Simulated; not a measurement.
# Li6, HSE06: a self-consistent calculation at fixed positions

Program: an electronic-structure code (development build), plane waves with its own PAW datasets. The cell is strained, with displaced atoms. It was generated, and needn't be a real material.

## Input

Lengths are in Å, energies in eV and positions fractional. Keys for the starting density, mixing and convergence are left out.

```yaml
crystal:
  lattice:
    - [4.552891, 2.72277, -0.05464]
    - [-1.483801, 2.664176, -0.016869]
    - [1.471417, 0.833242, 7.556969]
  atoms:
    - { symbol: Li, position: [0.97698, 0.004683, 0.021165] }
    - { symbol: Li, position: [0.516114, 0.526799, 0.999864] }
    - { symbol: Li, position: [0.298491, 0.521316, 0.672252] }
    - { symbol: Li, position: [0.79923, 0.039488, 0.669211] }
    - { symbol: Li, position: [0.190785, 0.045575, 0.329082] }
    - { symbol: Li, position: [0.728108, 0.523225, 0.31892] }
kpoints:
  mp_grid: { grid: [2, 4, 2], shift: [0, 0, 0] }
magnetization:
  spin_polarized: false
scf:
  occupations: { method: gaussian, width: 0.016 }
hamiltonian:
  pseudopotentials: { kind: paw }
  xc: hse06
basis:
  ecutwfc: 420
```

## Result

The hybrid ran on the mesh above. Its free energy and density were then corrected to a 4×6×3 mesh, by adding the change that a PBE run showed between the two meshes.

- Free energy: -1228.4512 eV per cell, -204.7419 eV per atom (its zero depends on the PAW datasets)
- Valence electrons: 18
- k-points at the start of the run: 12
- Spin: not polarised

Electrons near each atom are the smooth valence density's integral over a sphere (radii in Å: Li 1.40). The spheres may overlap, only waves up to 11 Å⁻¹ are summed, and the values aren't ionic charges.

| Atom | Electrons |
|---|---|
| Li 1 | 2.52 |
| Li 2 | 2.50 |
| Li 3 | 2.46 |
| Li 4 | 2.49 |
| Li 5 | 2.49 |
| Li 6 | 2.51 |

Long-wave Fourier components of the smooth valence density, as its integral over the cell times exp(-iG·r), in electrons:

| h k l | d, Å | Re | Im |
|---|---|---|---|
| 0 0 1 | 7.574 | 0.39 | -0.45 |
| 1 0 0 | 5.186 | 0.56 | 0.75 |
| 1 0 1 | 4.767 | -0.07 | -0.16 |
| 1 0 -1 | 3.916 | -0.53 | 1.24 |
| 0 0 2 | 3.787 | -0.65 | -0.70 |
| 1 0 2 | 3.416 | -0.11 | 0.12 |
| 0 1 0 | 3.048 | -0.06 | -0.19 |
| 0 1 -1 | 2.838 | -0.03 | 0.64 |
| 0 1 1 | 2.817 | -0.13 | 0.26 |
| 1 0 -2 | 2.793 | -0.39 | 0.35 |
| 1 1 0 | 2.666 | 4.99 | -0.66 |
| 2 0 1 | 2.627 | 2.75 | -0.13 |
| 1 1 1 | 2.595 | -3.08 | 0.90 |
| 2 0 0 | 2.593 | -2.32 | 0.48 |

This state isn't known to be the ground state.
